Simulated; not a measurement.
# MgTl, PBE: a self-consistent calculation at fixed positions

Program: an electronic-structure code (development build), plane waves with its own PAW datasets. The cell is strained, with displaced atoms. It was generated, and needn't be a real material.

## Input

Lengths are in Å, energies in eV and positions fractional. Keys for the starting density, mixing and convergence are left out.

```yaml
crystal:
  lattice:
    - [3.655965, 0.003932, -0.0094]
    - [0.003932, 3.602134, -0.005922]
    - [-0.0094, -0.005922, 3.762711]
  atoms:
    - { symbol: Mg, position: [0.010255, 0.98867, 0.987951] }
    - { symbol: Tl, position: [0.49236, 0.516604, 0.488193] }
kpoints:
  mp_grid: { grid: [5, 5, 5], shift: [0.5, 0.5, 0.5] }
magnetization:
  spin_polarized: false
scf:
  occupations: { method: cold, width: 0.1705 }
  lower_state_search: "off"
hamiltonian:
  pseudopotentials: { kind: paw }
  xc: pbe
basis:
  ecutwfc: 420
```

## Result

- Free energy: -13368.0268 eV per cell, -6684.0134 eV per atom (its zero depends on the PAW datasets)
- Energy extrapolated to zero smearing: -13368.0253 eV per cell
- Valence electrons: 23
- k-points at the start of the run: 63
- Spin: not polarised

Electrons near each atom are the smooth valence density's integral over a sphere (radii in Å: Mg 1.40, Tl 1.40). The spheres may overlap, only waves up to 11 Å⁻¹ are summed, and the values aren't ionic charges.

| Atom | Electrons |
|---|---|
| Mg 1 | 8.78 |
| Tl 2 | 11.34 |

Long-wave Fourier components of the smooth valence density, as its integral over the cell times exp(-iG·r), in electrons:

| h k l | d, Å | Re | Im |
|---|---|---|---|
| 0 0 1 | 3.763 | -0.79 | -0.05 |
| 1 0 0 | 3.656 | -0.69 | -0.90 |
| 0 1 0 | 3.602 | -0.61 | 1.41 |
| 1 0 -1 | 2.629 | 12.4 | -1.08 |
| 1 0 1 | 2.615 | 12.4 | 0.78 |
| 0 1 -1 | 2.606 | 12.3 | -1.05 |
| 0 1 1 | 2.598 | 12.3 | 0.80 |
| 1 1 0 | 2.569 | 12.2 | -0.27 |
| 1 -1 0 | 2.563 | 12.1 | -0.03 |
| 1 1 -1 | 2.127 | 1.76 | 0.14 |
| 1 -1 -1 | 2.120 | 1.64 | -1.58 |
| 1 -1 1 | 2.117 | 1.86 | -1.30 |
| 1 1 1 | 2.116 | 1.74 | 0.42 |
| 0 0 2 | 1.881 | 8.80 | 1.33 |

This state isn't known to be the ground state.
